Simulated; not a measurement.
# PbNdBiO4, PBE: a self-consistent calculation at fixed positions

Program: an electronic-structure code (development build), plane waves with its own PAW datasets. The cell is a crystal's, with a point defect. It was generated, and needn't be a real material.

## Input

Lengths are in Å, energies in eV and positions fractional. Keys for the starting density, mixing and convergence are left out.

```yaml
crystal:
  lattice:
    - [3.873232, -0.059131, -0.162374]
    - [-0.059131, 4.024036, -0.000815]
    - [-0.381963, -0.001918, 9.000311]
  atoms:
    - { symbol: Pb, position: [0.013476, 0.008125, 0.498294] }
    - { symbol: Nd, position: [0.019851, 0.966975, 0.98374] }
    - { symbol: Bi, position: [0.492453, 0.46209, 0.718884] }
    - { symbol: O, position: [0.522818, 0.024253, 0.860282] }
    - { symbol: O, position: [0.989297, 0.467377, 0.852688] }
    - { symbol: O, position: [0.448095, 0.999025, 0.159549] }
    - { symbol: O, position: [0.005349, 0.448391, 0.16577] }
kpoints:
  mp_grid: { grid: [5, 5, 2], shift: [0.0, 0.0, 0.5] }
magnetization:
  spin_polarized: false
scf:
  occupations: { method: fermi_dirac }
  lower_state_search: "off"
hamiltonian:
  pseudopotentials: { kind: paw }
  xc: pbe
basis:
  ecutwfc: 420
```

## Result

- Free energy: -33899.4318 eV per cell, -4842.7760 eV per atom (its zero depends on the PAW datasets)
- Energy extrapolated to zero smearing: -33899.1997 eV per cell
- Valence electrons: 67
- k-points at the start of the run: 25
- Spin: not polarised

Electrons near each atom are the smooth valence density's integral over a sphere (radii in Å: Pb 1.40, Nd 1.40, Bi 1.40, O 0.95). The spheres may overlap, only waves up to 11 Å⁻¹ are summed, and the values aren't ionic charges.

| Atom | Electrons |
|---|---|
| Pb 1 | 11.84 |
| Nd 2 | 11.67 |
| Bi 3 | 12.80 |
| O 4 | 5.71 |
| O 5 | 5.68 |
| O 6 | 5.36 |
| O 7 | 5.29 |

Long-wave Fourier components of the smooth valence density, as its integral over the cell times exp(-iG·r), in electrons:

| h k l | d, Å | Re | Im |
|---|---|---|---|
| 0 0 1 | 8.976 | 10.4 | 13.6 |
| 0 0 2 | 4.488 | 2.15 | -1.24 |
| 0 1 0 | 4.023 | 8.50 | -4.49 |
| 1 0 0 | 3.862 | 8.04 | -3.06 |
| 0 1 -1 | 3.674 | -0.67 | 9.06 |
| 0 1 1 | 3.668 | 3.43 | -7.71 |
| 1 0 -1 | 3.661 | 2.60 | 8.10 |
| 1 0 1 | 3.443 | -0.97 | -8.55 |
| 1 0 -2 | 3.057 | 23.0 | -5.15 |
| 0 1 -2 | 2.999 | 22.0 | -0.54 |
| 0 0 3 | 2.992 | -13.8 | -1.43 |
| 0 1 2 | 2.992 | 20.6 | 7.79 |
| 1 -1 0 | 2.829 | 3.17 | -2.91 |
| 1 0 2 | 2.812 | 16.5 | 3.58 |

This state isn't known to be the ground state.
